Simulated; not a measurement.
# I3CsGe, PBE: a self-consistent calculation at fixed positions

Program: an electronic-structure code (development build), plane waves with its own PAW datasets. The cell is disordered. It was generated, and needn't be a real material.

## Input

Lengths are in Å, energies in eV and positions fractional. Keys for the starting density, mixing and convergence are left out.

```yaml
crystal:
  lattice:
    - [5.692431, -0.461117, 0.192175]
    - [0.696174, 6.068681, -0.247513]
    - [-1.123912, -0.981936, 6.608532]
  atoms:
    - { symbol: I, position: [0.993698, 0.879467, 0.191497] }
    - { symbol: I, position: [0.552062, 0.637044, 0.914] }
    - { symbol: I, position: [0.624628, 0.443939, 0.347428] }
    - { symbol: Cs, position: [0.056596, 0.193013, 0.754561] }
    - { symbol: Ge, position: [0.513952, 0.95493, 0.383508] }
kpoints:
  mp_grid: { grid: [3, 3, 3], shift: [0.0, 0.0, 0.5] }
magnetization:
  spin_polarized: false
scf:
  occupations: { method: methfessel_paxton, width: 0.0346 }
  lower_state_search: "off"
hamiltonian:
  pseudopotentials: { kind: paw }
  xc: pbe
basis:
  ecutwfc: 420
```

## Result

- Free energy: -32506.5382 eV per cell, -6501.3076 eV per atom (its zero depends on the PAW datasets)
- Energy extrapolated to zero smearing: -32506.5382 eV per cell
- Valence electrons: 74
- k-points at the start of the run: 14
- Spin: not polarised

Electrons near each atom are the smooth valence density's integral over a sphere (radii in Å: I 1.40, Cs 1.40, Ge 1.40). The spheres may overlap, only waves up to 11 Å⁻¹ are summed, and the values aren't ionic charges.

| Atom | Electrons |
|---|---|
| I 1 | 15.06 |
| I 2 | 15.06 |
| I 3 | 15.07 |
| Cs 4 | 6.68 |
| Ge 5 | 12.31 |

Long-wave Fourier components of the smooth valence density, as its integral over the cell times exp(-iG·r), in electrons:

| h k l | d, Å | Re | Im |
|---|---|---|---|
| 0 0 1 | 6.590 | 0.51 | -20.2 |
| 0 1 0 | 5.987 | 1.31 | 13.5 |
| 1 0 0 | 5.672 | -15.8 | 14.3 |
| 0 1 -1 | 4.951 | -12.0 | 21.5 |
| 1 0 -1 | 4.571 | -0.45 | -3.73 |
| 1 1 0 | 4.134 | 14.4 | -15.0 |
| 1 -1 0 | 4.102 | 18.5 | -5.65 |
| 1 0 1 | 4.070 | 15.5 | -1.15 |
| 0 1 1 | 4.047 | 1.20 | 2.83 |
| 1 1 -1 | 3.917 | -4.52 | 5.44 |
| 1 -1 1 | 3.567 | -3.11 | 7.76 |
| 1 -1 -1 | 3.403 | 34.2 | 3.35 |
| 0 0 2 | 3.295 | -9.09 | 22.9 |
| 1 1 1 | 3.195 | 18.4 | -8.26 |

This state isn't known to be the ground state.
